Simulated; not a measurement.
# EuB2Al2, a composed functional: a self-consistent calculation at fixed positions

Program: an electronic-structure code (development build), plane waves with its own PAW datasets. The cell is a known structure type with other elements put in, then strained and with its atoms displaced. It was generated, and needn't be a real material.

## Input

Lengths are in Å, energies in eV and positions fractional. Keys for the starting density, mixing and convergence are left out.

```yaml
crystal:
  lattice:
    - [1.927515, 3.331553, 0.003605]
    - [-1.920142, 3.327296, -0.005124]
    - [0.015156, -0.001522, 6.655575]
  atoms:
    - { symbol: Eu, position: [0.988219, 0.992345, 0.006757] }
    - { symbol: B, position: [0.332066, 0.313364, 0.252904] }
    - { symbol: B, position: [0.639622, 0.692153, 0.751479] }
    - { symbol: Al, position: [0.283628, 0.366312, 0.627491] }
    - { symbol: Al, position: [0.670843, 0.665794, 0.351751] }
kpoints:
  mp_grid: { grid: [5, 5, 3], shift: [0.0, 0.5, 0.0] }
magnetization:
  spin_polarized: false
scf:
  occupations: { method: fermi_dirac }
hamiltonian:
  pseudopotentials: { kind: paw }
  xc: { exchange: r2scan, correlation: pbesol }
basis:
  ecutwfc: 500
```

## Result

- Free energy: -10184.2814 eV per cell, -2036.8563 eV per atom (its zero depends on the PAW datasets)
- Energy extrapolated to zero smearing: -10184.2420 eV per cell
- Valence electrons: 29
- k-points at the start of the run: 38
- Spin: not polarised

Electrons near each atom are the smooth valence density's integral over a sphere (radii in Å: Eu 1.40, B 1.15, Al 1.40). The spheres may overlap, only waves up to 11 Å⁻¹ are summed, and the values aren't ionic charges.

| Atom | Electrons |
|---|---|
| Eu 1 | 14.68 |
| B 2 | 2.70 |
| B 3 | 2.59 |
| Al 4 | 2.07 |
| Al 5 | 2.15 |

Long-wave Fourier components of the smooth valence density, as its integral over the cell times exp(-iG·r), in electrons:

| h k l | d, Å | Re | Im |
|---|---|---|---|
| 0 0 1 | 6.655 | 11.9 | -0.82 |
| 1 0 0 | 3.335 | 7.98 | 0.51 |
| 1 1 0 | 3.329 | 7.62 | 1.12 |
| 0 1 0 | 3.328 | 8.29 | 0.59 |
| 0 0 2 | 3.328 | 6.71 | -0.82 |
| 1 0 1 | 2.986 | 7.99 | 0.34 |
| 0 1 -1 | 2.982 | 11.9 | 0.88 |
| 1 1 -1 | 2.978 | 7.90 | 1.30 |
| 1 1 1 | 2.977 | 11.6 | 0.89 |
| 1 0 -1 | 2.977 | 11.2 | 1.26 |
| 0 1 1 | 2.972 | 7.71 | 0.12 |
| 1 0 2 | 2.360 | 8.25 | -0.04 |
| 0 1 -2 | 2.358 | 8.02 | 0.97 |
| 1 1 -2 | 2.354 | 8.05 | 1.60 |

This state isn't known to be the ground state.
